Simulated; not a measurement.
# Rb4As2O8Fe2, a composed functional: a self-consistent calculation at fixed positions

Program: an electronic-structure code (development build), plane waves with its own PAW datasets. The cell is a known structure type with other elements put in, then strained and with its atoms displaced. It was generated, and needn't be a real material.

## Input

Lengths are in Å, energies in eV and positions fractional. Keys for the starting density, mixing and convergence are left out.

```yaml
crystal:
  lattice:
    - [5.877987, -0.034292, -0.153576]
    - [2.973489, -5.866594, -0.017118]
    - [0.209059, 0.080749, -8.023386]
  atoms:
    - { symbol: Rb, position: [0.442542, 0.196094, 0.007829] }
    - { symbol: Rb, position: [0.581182, 0.795721, 0.517757] }
    - { symbol: As, position: [0.321485, 0.385638, 0.558457] }
    - { symbol: As, position: [0.721196, 0.608142, 0.055284] }
    - { symbol: O, position: [0.190575, 0.618023, 0.528514] }
    - { symbol: O, position: [0.818891, 0.336725, 0.033952] }
    - { symbol: Rb, position: [0.919085, 0.103475, 0.330275] }
    - { symbol: Rb, position: [0.06185, 0.883651, 0.847301] }
    - { symbol: O, position: [0.349598, 0.271256, 0.373675] }
    - { symbol: O, position: [0.621841, 0.762946, 0.849024] }
    - { symbol: Fe, position: [0.755607, 0.434823, 0.763213] }
    - { symbol: Fe, position: [0.190897, 0.608797, 0.285624] }
    - { symbol: O, position: [0.141293, 0.281072, 0.61668] }
    - { symbol: O, position: [0.903618, 0.711909, 0.14361] }
    - { symbol: O, position: [0.549656, 0.34521, 0.662159] }
    - { symbol: O, position: [0.389964, 0.697439, 0.164512] }
kpoints:
  mp_grid: { grid: [4, 3, 3], shift: [0.5, 0.0, 0.5] }
magnetization:
  spin_polarized: false
scf:
  occupations: { method: fermi_dirac }
  lower_state_search: "off"
hamiltonian:
  pseudopotentials: { kind: paw }
  xc: { exchange: slater, correlation: vwn5 }
basis:
  ecutwfc: 420
```

## Result

- Free energy: -35505.8864 eV per cell, -2219.1179 eV per atom (its zero depends on the PAW datasets)
- Energy extrapolated to zero smearing: -35505.4976 eV per cell
- Valence electrons: 146
- k-points at the start of the run: 18
- Spin: not polarised

Electrons near each atom are the smooth valence density's integral over a sphere (radii in Å: Rb 1.40, As 1.40, O 0.95, Fe 1.40). The spheres may overlap, only waves up to 11 Å⁻¹ are summed, and the values aren't ionic charges.

| Atom | Electrons |
|---|---|
| Rb 1 | 7.47 |
| Rb 2 | 7.49 |
| As 3 | 20.06 |
| As 4 | 16.17 |
| O 5 | 6.38 |
| O 6 | 5.80 |
| Rb 7 | 7.48 |
| Rb 8 | 7.46 |
| O 9 | 5.82 |
| O 10 | 5.59 |
| Fe 11 | 15.98 |
| Fe 12 | 16.44 |
| O 13 | 5.90 |
| O 14 | 5.74 |
| O 15 | 6.03 |
| O 16 | 5.65 |

Long-wave Fourier components of the smooth valence density, as its integral over the cell times exp(-iG·r), in electrons:

| h k l | d, Å | Re | Im |
|---|---|---|---|
| 0 0 1 | 8.014 | -2.73 | 0.28 |
| 0 1 0 | 5.848 | -44.0 | 3.16 |
| 1 1 0 | 5.274 | 0.79 | 5.28 |
| 1 0 0 | 5.221 | -6.65 | -0.17 |
| 0 1 -1 | 4.771 | -13.5 | 18.5 |
| 0 1 1 | 4.678 | 21.8 | 12.9 |
| 1 0 1 | 4.491 | -14.4 | 25.8 |
| 1 1 1 | 4.484 | 19.3 | -27.5 |
| 1 1 -1 | 4.331 | -18.1 | -26.5 |
| 1 0 -1 | 4.267 | 20.0 | 42.7 |
| 0 0 2 | 4.007 | 1.08 | -12.2 |
| 0 1 -2 | 3.338 | 6.27 | -24.4 |
| 0 1 2 | 3.274 | 0.44 | 12.6 |
| 1 0 2 | 3.268 | -11.3 | 5.53 |

This state isn't known to be the ground state.
